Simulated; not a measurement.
# Cd2C2O6, PBE: a self-consistent calculation at fixed positions

Program: an electronic-structure code (development build), plane waves with its own PAW datasets. The cell is strained, with displaced atoms. It was generated, and needn't be a real material.

## Input

Lengths are in Å, energies in eV and positions fractional. Keys for the starting density, mixing and convergence are left out.

```yaml
crystal:
  lattice:
    - [2.578831, 4.414928, -0.119598]
    - [-2.419944, 4.323195, -0.000212]
    - [-2.604705, 1.33412, 5.599611]
  atoms:
    - { symbol: Cd, position: [0.016192, 0.979619, 0.017765] }
    - { symbol: Cd, position: [0.544912, 0.996666, 0.468169] }
    - { symbol: C, position: [0.235894, 0.498876, 0.761311] }
    - { symbol: C, position: [0.772016, 0.485453, 0.244977] }
    - { symbol: O, position: [0.495504, 0.257952, 0.74508] }
    - { symbol: O, position: [0.25631, 0.773966, 0.725568] }
    - { symbol: O, position: [0.985577, 0.535141, 0.737986] }
    - { symbol: O, position: [0.462079, 0.773995, 0.236315] }
    - { symbol: O, position: [0.737444, 0.229597, 0.248485] }
    - { symbol: O, position: [0.004803, 0.51331, 0.249369] }
kpoints:
  mp_grid: { grid: [4, 5, 3], shift: [0.5, 0.0, 0.0] }
magnetization:
  spin_polarized: false
scf:
  occupations: { method: fermi_dirac }
  lower_state_search: "off"
hamiltonian:
  pseudopotentials: { kind: paw }
  xc: pbe
basis:
  ecutwfc: 420
```

## Result

- Free energy: -20411.8543 eV per cell, -2041.1854 eV per atom (its zero depends on the PAW datasets)
- Energy extrapolated to zero smearing: -20411.8543 eV per cell
- Valence electrons: 84
- k-points at the start of the run: 30
- Spin: not polarised

Electrons near each atom are the smooth valence density's integral over a sphere (radii in Å: Cd 1.40, C 1.06, O 0.95). The spheres may overlap, only waves up to 11 Å⁻¹ are summed, and the values aren't ionic charges.

| Atom | Electrons |
|---|---|
| Cd 1 | 18.62 |
| Cd 2 | 18.70 |
| C 3 | 6.08 |
| C 4 | 5.17 |
| O 5 | 5.90 |
| O 6 | 5.83 |
| O 7 | 6.11 |
| O 8 | 5.75 |
| O 9 | 5.87 |
| O 10 | 5.94 |

Long-wave Fourier components of the smooth valence density, as its integral over the cell times exp(-iG·r), in electrons:

| h k l | d, Å | Re | Im |
|---|---|---|---|
| 0 0 1 | 5.554 | -0.34 | -5.25 |
| 1 1 0 | 4.250 | 0.70 | 5.89 |
| 1 0 0 | 4.200 | 0.52 | 1.64 |
| 0 1 1 | 4.163 | -0.37 | -4.37 |
| 1 0 -1 | 3.982 | 15.2 | -6.35 |
| 1 1 1 | 3.826 | 17.1 | -3.07 |
| 0 1 0 | 3.758 | 17.5 | 3.52 |
| 1 1 -1 | 3.054 | 36.6 | -4.13 |
| 0 1 2 | 3.023 | 38.7 | 3.63 |
| 1 0 1 | 2.946 | 36.8 | -3.42 |
| 0 0 2 | 2.777 | -4.64 | -0.71 |
| 1 0 -2 | 2.729 | 3.61 | 9.85 |
| 1 1 2 | 2.616 | -0.92 | -5.97 |
| 0 1 -1 | 2.593 | 0.57 | 5.49 |

This state isn't known to be the ground state.
